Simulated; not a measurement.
# Si2ErCo2, PBE: a self-consistent calculation at fixed positions

Program: an electronic-structure code (development build), plane waves with its own PAW datasets. The cell is a known structure type with other elements put in, at an estimated volume. It was generated, and needn't be a real material.

## Input

Lengths are in Å, energies in eV and positions fractional. Keys for the starting density, mixing and convergence are left out.

```yaml
crystal:
  lattice:
    - [0.0, 3.87350781, 0.0]
    - [3.87350781, 0.0, 0.0]
    - [1.9367539, 1.9367539, -4.78319546]
  atoms:
    - { symbol: Si, position: [0.377, 0.377, 0.246] }
    - { symbol: Si, position: [0.623, 0.623, 0.754] }
    - { symbol: Er, position: [0.0, 0.0, 0.0] }
    - { symbol: Co, position: [0.75, 0.25, 0.5] }
    - { symbol: Co, position: [0.25, 0.75, 0.5] }
kpoints:
  mp_grid: { grid: [5, 5, 4], shift: [0.0, 0.0, 0.5] }
magnetization:
  spin_polarized: true
scf:
  occupations: { method: fermi_dirac }
hamiltonian:
  pseudopotentials: { kind: paw }
  xc: pbe
basis:
  ecutwfc: 420
```

## Result

- Free energy: -23615.0132 eV per cell, -4723.0026 eV per atom (its zero depends on the PAW datasets)
- Energy extrapolated to zero smearing: -23614.9335 eV per cell
- Valence electrons: 64
- k-points at the start of the run: 50 (the crystal's symmetry wasn't imposed)
- Spin: collinear
- Total spin moment of the cell: about 2.6 μB

Electrons near each atom are the smooth valence density's integral over a sphere (radii in Å: Si 1.40, Er 1.40, Co 1.39). The spheres may overlap, only waves up to 11 Å⁻¹ are summed, and the values aren't ionic charges. The spin moments are the program's own, from other spheres that don't overlap.

| Atom | Electrons | Spin moment, μB |
|---|---|---|
| Si 1 | 3.91 | 0.00 |
| Si 2 | 3.91 | 0.00 |
| Er 3 | 20.03 | 2.65 |
| Co 4 | 17.17 | 0.00 |
| Co 5 | 17.17 | 0.00 |

Long-wave Fourier components of the smooth valence density, as its integral over the cell times exp(-iG·r), in electrons:

| h k l | d, Å | Re | Im |
|---|---|---|---|
| 0 0 1 | 4.783 | -11.7 | 0.00 |
| 0 1 0 | 3.590 | 13.7 | 0.00 |
| 1 0 0 | 3.590 | 13.7 | 0.00 |
| 0 1 1 | 3.590 | 13.7 | 0.00 |
| 1 0 1 | 3.590 | 13.7 | 0.00 |
| 1 1 1 | 2.739 | -8.85 | 0.00 |
| 1 -1 0 | 2.739 | -8.85 | 0.00 |
| 0 1 -1 | 2.462 | 13.2 | 0.00 |
| 1 0 -1 | 2.462 | 13.2 | 0.00 |
| 0 1 2 | 2.462 | 13.2 | 0.00 |
| 1 0 2 | 2.462 | 13.2 | 0.00 |
| 0 0 2 | 2.392 | 33.1 | 0.00 |
| 1 1 0 | 2.377 | 33.9 | 0.00 |
| 1 -1 1 | 2.377 | 34.0 | 0.00 |

This state isn't known to be the ground state. An open f shell has many self-consistent states, and a run often ends in a higher one.
